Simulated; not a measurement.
# Br4Cu4Se4Hg4, a composed functional: a self-consistent calculation at fixed positions

Program: an electronic-structure code (development build), plane waves with its own PAW datasets. The cell is a slab in vacuum. It was generated, and needn't be a real material.

## Input

Lengths are in Å, energies in eV and positions fractional. Keys for the starting density, mixing and convergence are left out.

```yaml
crystal:
  lattice:
    - [8.963898, 0.0, 0.0]
    - [-0.014629, 10.24125, 0.0]
    - [0.0, 0.0, 13.630444]
  atoms:
    - { symbol: Br, position: [0.463139, 0.254291, 0.07845] }
    - { symbol: Br, position: [0.533366, 0.7521, 0.07635] }
    - { symbol: Cu, position: [0.210569, 0.096976, 0.0817] }
    - { symbol: Cu, position: [0.21312, 0.40221, 0.07901] }
    - { symbol: Cu, position: [0.773212, 0.587559, 0.081466] }
    - { symbol: Cu, position: [0.786828, 0.898542, 0.06762] }
    - { symbol: Br, position: [0.015559, 0.238604, 0.076637] }
    - { symbol: Br, position: [0.978472, 0.745068, 0.082477] }
    - { symbol: Se, position: [0.755236, 0.000339, 0.236683] }
    - { symbol: Se, position: [0.748273, 0.488347, 0.240817] }
    - { symbol: Se, position: [0.225242, 0.499538, 0.240374] }
    - { symbol: Se, position: [0.224419, 0.982706, 0.241932] }
    - { symbol: Hg, position: [0.763868, 0.247569, 0.236653] }
    - { symbol: Hg, position: [0.202445, 0.741017, 0.237831] }
    - { symbol: Hg, position: [0.48662, 0.985676, 0.243931] }
    - { symbol: Hg, position: [0.485982, 0.492556, 0.245399] }
kpoints:
  mp_grid: { grid: [2, 2, 1], shift: [0.5, 0.0, 0.0] }
magnetization:
  spin_polarized: false
scf:
  occupations: { method: gaussian, width: 0.0318 }
  lower_state_search: "off"
hamiltonian:
  pseudopotentials: { kind: paw }
  xc:
    exchange: { pbe: { weight: 1.0, kappa: 1.089, mu: 0.2168 } }
    correlation: pbe
basis:
  ecutwfc: 420
```

## Result

- Free energy: -114797.1589 eV per cell, -7174.8224 eV per atom (its zero depends on the PAW datasets)
- Energy extrapolated to zero smearing: -114797.1589 eV per cell
- Valence electrons: 248
- k-points at the start of the run: 2
- Spin: not polarised

Electrons near each atom are the smooth valence density's integral over a sphere (radii in Å: Br 1.40, Cu 1.40, Se 1.40, Hg 1.40). The spheres may overlap, only waves up to 11 Å⁻¹ are summed, and the values aren't ionic charges.

| Atom | Electrons |
|---|---|
| Br 1 | 6.03 |
| Br 2 | 6.03 |
| Cu 3 | 18.35 |
| Cu 4 | 18.26 |
| Cu 5 | 18.25 |
| Cu 6 | 18.25 |
| Br 7 | 6.15 |
| Br 8 | 6.13 |
| Se 9 | 15.08 |
| Se 10 | 15.19 |
| Se 11 | 15.19 |
| Se 12 | 15.17 |
| Hg 13 | 18.59 |
| Hg 14 | 18.61 |
| Hg 15 | 18.70 |
| Hg 16 | 18.74 |

Long-wave Fourier components of the smooth valence density, as the integral over the cell of the density times exp(-iG·r), in electrons:

| h k l | d, Å | Re | Im |
|---|---|---|---|
| 0 0 1 | 13.630 | 98.2 | -188 |
| 0 1 0 | 10.241 | -1.53 | 0.69 |
| 1 0 0 | 8.964 | -9.42 | -1.63 |
| 0 1 1 | 8.188 | 0.61 | 1.83 |
| 0 1 -1 | 8.188 | -0.16 | -2.40 |
| 1 0 1 | 7.489 | 10.1 | 18.6 |
| 1 0 -1 | 7.489 | 16.0 | -15.6 |
| 0 0 2 | 6.815 | -76.4 | -94.3 |
| 1 -1 0 | 6.750 | 7.88 | -1.70 |
| 1 1 0 | 6.740 | -3.64 | 2.40 |
| 1 -1 1 | 6.049 | 33.1 | 16.7 |
| 1 -1 -1 | 6.049 | 39.2 | -14.5 |
| 1 1 1 | 6.042 | -31.2 | -18.1 |
| 1 1 -1 | 6.042 | -35.7 | 17.2 |

This state isn't known to be the ground state.
